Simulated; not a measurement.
# Au4Mg2, PBE: a self-consistent calculation at fixed positions

Program: an electronic-structure code (development build), plane waves with its own PAW datasets. The cell is a known structure type with other elements put in, then strained and with its atoms displaced. It was generated, and needn't be a real material.

## Input

Lengths are in Å, energies in eV and positions fractional. Keys for the starting density, mixing and convergence are left out.

```yaml
crystal:
  lattice:
    - [-0.033482, 3.936193, 3.937556]
    - [3.925572, 0.020292, 3.883781]
    - [3.949742, 3.906589, -0.003878]
  atoms:
    - { symbol: Au, position: [0.992686, 0.010182, 0.980822] }
    - { symbol: Au, position: [0.483144, 0.015856, 0.027299] }
    - { symbol: Au, position: [0.987511, 0.006864, 0.493458] }
    - { symbol: Au, position: [0.980703, 0.504709, 0.992638] }
    - { symbol: Mg, position: [0.38217, 0.398314, 0.341188] }
    - { symbol: Mg, position: [0.631233, 0.629097, 0.612152] }
kpoints:
  mp_grid: { grid: [4, 4, 4], shift: [0.0, 0.5, 0.5] }
magnetization:
  spin_polarized: false
scf:
  occupations: { method: gaussian, width: 0.0756 }
  lower_state_search: "off"
hamiltonian:
  pseudopotentials: { kind: paw }
  xc: pbe
basis:
  ecutwfc: 420
```

## Result

- Free energy: -56446.7835 eV per cell, -9407.7973 eV per atom (its zero depends on the PAW datasets)
- Energy extrapolated to zero smearing: -56446.7769 eV per cell
- Valence electrons: 96
- k-points at the start of the run: 32
- Spin: not polarised

Electrons near each atom are the smooth valence density's integral over a sphere (radii in Å: Au 1.40, Mg 1.40). The spheres may overlap, only waves up to 11 Å⁻¹ are summed, and the values aren't ionic charges.

| Atom | Electrons |
|---|---|
| Au 1 | 17.90 |
| Au 2 | 17.89 |
| Au 3 | 17.89 |
| Au 4 | 17.90 |
| Mg 5 | 8.70 |
| Mg 6 | 8.70 |

Long-wave Fourier components of the smooth valence density, as its integral over the cell times exp(-iG·r), in electrons:

| h k l | d, Å | Re | Im |
|---|---|---|---|
| 1 0 0 | 4.578 | 18.8 | 2.63 |
| 0 0 1 | 4.532 | 19.4 | -2.28 |
| 1 1 1 | 4.527 | -18.4 | 1.03 |
| 0 1 0 | 4.495 | 18.0 | -1.62 |
| 0 1 1 | 3.954 | -0.64 | -3.23 |
| 1 1 0 | 3.912 | 1.04 | -1.27 |
| 1 0 1 | 3.911 | -1.25 | 3.86 |
| 1 0 -1 | 2.802 | 13.6 | -6.00 |
| 1 -1 0 | 2.784 | 13.7 | -0.77 |
| 2 1 1 | 2.784 | -13.2 | -3.21 |
| 1 1 2 | 2.777 | -12.8 | 3.06 |
| 1 2 1 | 2.761 | -13.1 | 4.97 |
| 0 1 -1 | 2.748 | 12.8 | -2.58 |
| 1 -1 -1 | 2.394 | -26.5 | -4.27 |

This state isn't known to be the ground state.
